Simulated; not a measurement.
# F4Pd2, a composed functional: a self-consistent calculation at fixed positions

Program: an electronic-structure code (development build), plane waves with its own PAW datasets. The cell is disordered. It was generated, and needn't be a real material.

## Input

Lengths are in Å, energies in eV and positions fractional. Keys for the starting density, mixing and convergence are left out.

```yaml
crystal:
  lattice:
    - [4.158508, 0.294714, 0.056922]
    - [0.71934, 4.466522, 0.3251]
    - [-0.565421, -0.388147, 4.480841]
  atoms:
    - { symbol: F, position: [0.072981, 0.321473, 0.337119] }
    - { symbol: F, position: [0.428842, 0.73012, 0.677711] }
    - { symbol: F, position: [0.626439, 0.403924, 0.402597] }
    - { symbol: F, position: [0.664193, 0.946926, 0.414225] }
    - { symbol: Pd, position: [0.167786, 0.795523, 0.156184] }
    - { symbol: Pd, position: [0.533627, 0.215081, 0.883501] }
kpoints:
  mp_grid: { grid: [5, 4, 4], shift: [0.0, 0.5, 0.0] }
magnetization:
  spin_polarized: false
scf:
  occupations: { method: cold, width: 0.149 }
  lower_state_search: "off"
hamiltonian:
  pseudopotentials: { kind: paw }
  xc:
    exchange: { pbe: { weight: 1.0, kappa: 0.753, mu: 0.1877 } }
    correlation: { pbe: { weight: 1.0, beta: 0.0786 } }
basis:
  ecutwfc: 420
```

## Result

- Free energy: -17093.8657 eV per cell, -2848.9776 eV per atom (its zero depends on the PAW datasets)
- Energy extrapolated to zero smearing: -17093.8659 eV per cell
- Valence electrons: 64
- k-points at the start of the run: 40
- Spin: not polarised

Electrons near each atom are the smooth valence density's integral over a sphere (radii in Å: F 0.96, Pd 1.40). The spheres may overlap, only waves up to 11 Å⁻¹ are summed, and the values aren't ionic charges.

| Atom | Electrons |
|---|---|
| F 1 | 6.52 |
| F 2 | 6.54 |
| F 3 | 6.51 |
| F 4 | 6.55 |
| Pd 5 | 16.67 |
| Pd 6 | 16.68 |

Long-wave Fourier components of the smooth valence density, as the integral over the cell of the density times exp(-iG·r), in electrons:

| h k l | d, Å | Re | Im |
|---|---|---|---|
| 0 0 1 | 4.502 | 2.33 | -8.86 |
| 0 1 0 | 4.415 | 4.52 | -1.14 |
| 1 0 0 | 4.033 | -14.0 | -4.89 |
| 1 1 0 | 3.384 | 11.8 | 9.71 |
| 1 0 -1 | 3.187 | 5.35 | 8.91 |
| 0 1 -1 | 3.163 | -2.68 | -1.45 |
| 0 1 1 | 3.142 | 11.8 | -0.88 |
| 1 0 1 | 2.849 | -5.17 | -24.9 |
| 1 1 -1 | 2.844 | 9.07 | 14.9 |
| 1 -1 0 | 2.690 | -13.4 | -7.31 |
| 1 1 1 | 2.584 | 3.02 | 6.93 |
| 1 -1 -1 | 2.385 | -5.61 | -16.0 |
| 0 0 2 | 2.251 | -3.52 | 9.07 |
| 1 -1 1 | 2.240 | -5.51 | -12.3 |

This state isn't known to be the ground state.
